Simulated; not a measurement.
# Tl12Se12As4, r2SCAN: a self-consistent calculation at fixed positions

Program: an electronic-structure code (development build), plane waves with its own PAW datasets. The cell is strained, with displaced atoms. It was generated, and needn't be a real material.

## Input

Lengths are in Å, energies in eV and positions fractional. Keys for the starting density, mixing and convergence are left out.

```yaml
crystal:
  lattice:
    - [4.687522, 8.30197, -0.011702]
    - [-4.843146, 2.844211, 9.354581]
    - [4.833281, -2.857958, 4.676278]
  atoms:
    - { symbol: Tl, position: [0.304123, 0.123946, 0.805893] }
    - { symbol: Tl, position: [0.318875, 0.597067, 0.308479] }
    - { symbol: Tl, position: [0.820316, 0.091441, 0.313115] }
    - { symbol: Tl, position: [0.784858, 0.583951, 0.813014] }
    - { symbol: Tl, position: [0.208308, 0.106493, 0.283821] }
    - { symbol: Tl, position: [0.212728, 0.60732, 0.768397] }
    - { symbol: Tl, position: [0.715575, 0.063846, 0.779249] }
    - { symbol: Tl, position: [0.702852, 0.599221, 0.302193] }
    - { symbol: Tl, position: [0.995695, 0.321765, 0.943958] }
    - { symbol: Tl, position: [0.008042, 0.782647, 0.405345] }
    - { symbol: Tl, position: [0.487777, 0.287347, 0.455169] }
    - { symbol: Tl, position: [0.494354, 0.814488, 0.93121] }
    - { symbol: Se, position: [0.280525, 0.321146, 0.041349] }
    - { symbol: Se, position: [0.312388, 0.835105, 0.529328] }
    - { symbol: Se, position: [0.811866, 0.352698, 0.494175] }
    - { symbol: Se, position: [0.816088, 0.835789, 0.007964] }
    - { symbol: Se, position: [0.176575, 0.322931, 0.525036] }
    - { symbol: Se, position: [0.187316, 0.848837, 0.002752] }
    - { symbol: Se, position: [0.715811, 0.32029, 0.012012] }
    - { symbol: Se, position: [0.693455, 0.807583, 0.493457] }
    - { symbol: Se, position: [0.969816, 0.02015, 0.638297] }
    - { symbol: Se, position: [0.019811, 0.529799, 0.105427] }
    - { symbol: Se, position: [0.49603, 0.023202, 0.15029] }
    - { symbol: Se, position: [0.496807, 0.523548, 0.654439] }
    - { symbol: As, position: [0.998507, 0.368606, 0.390907] }
    - { symbol: As, position: [0.001247, 0.860603, 0.870446] }
    - { symbol: As, position: [0.465689, 0.372982, 0.855472] }
    - { symbol: As, position: [0.504395, 0.877452, 0.380815] }
kpoints:
  mp_grid: { grid: [2, 2, 3], shift: [0.0, 0.0, 0.0] }
magnetization:
  spin_polarized: false
scf:
  occupations: { method: fermi_dirac }
  lower_state_search: "off"
hamiltonian:
  pseudopotentials: { kind: paw }
  xc: r2scan
basis:
  ecutwfc: 500
```

## Result

- Free energy: -222694.1904 eV per cell, -7953.3639 eV per atom (its zero depends on the PAW datasets)
- Energy extrapolated to zero smearing: -222694.0982 eV per cell
- Valence electrons: 408
- k-points at the start of the run: 8
- Spin: not polarised

Electrons near each atom are the smooth valence density's integral over a sphere (radii in Å: Tl 1.40, Se 1.40, As 1.40). The spheres may overlap, only waves up to 11 Å⁻¹ are summed, and the values aren't ionic charges.

| Atom | Electrons |
|---|---|
| Tl 1 | 11.24 |
| Tl 2 | 11.19 |
| Tl 3 | 11.21 |
| Tl 4 | 11.22 |
| Tl 5 | 11.23 |
| Tl 6 | 11.22 |
| Tl 7 | 11.25 |
| Tl 8 | 11.23 |
| Tl 9 | 11.34 |
| Tl 10 | 11.19 |
| Tl 11 | 11.21 |
| Tl 12 | 11.22 |
| Se 13 | 15.19 |
| Se 14 | 15.21 |
| Se 15 | 15.57 |
| Se 16 | 15.40 |
| Se 17 | 15.54 |
| Se 18 | 15.46 |
| Se 19 | 14.96 |
| Se 20 | 15.37 |
| Se 21 | 15.22 |
| Se 22 | 15.02 |
| Se 23 | 15.25 |
| Se 24 | 15.40 |
| As 25 | 15.23 |
| As 26 | 15.13 |
| As 27 | 14.51 |
| As 28 | 14.95 |

Long-wave Fourier components of the smooth valence density, as the integral over the cell of the density times exp(-iG·r), in electrons:

| h k l | d, Å | Re | Im |
|---|---|---|---|
| 0 1 0 | 10.782 | -0.39 | 1.18 |
| 1 0 0 | 9.532 | 5.85 | -3.15 |
| 0 0 1 | 7.220 | -2.45 | 3.02 |
| 1 1 0 | 7.178 | -11.0 | -2.35 |
| 1 -1 0 | 7.105 | 3.59 | 7.04 |
| 0 1 1 | 6.476 | 0.67 | -4.05 |
| 1 0 -1 | 5.805 | 6.50 | -2.72 |
| 1 0 1 | 5.707 | 9.70 | -7.08 |
| 0 1 -1 | 5.614 | 5.05 | 3.84 |
| 0 2 0 | 5.391 | -12.6 | 76.6 |
| 1 -1 -1 | 5.380 | -19.7 | -73.5 |
| 1 1 1 | 5.333 | -31.9 | 75.5 |
| 1 1 -1 | 4.878 | 7.83 | -10.7 |
| 1 -1 1 | 4.798 | 2.73 | 2.38 |

This state isn't known to be the ground state.
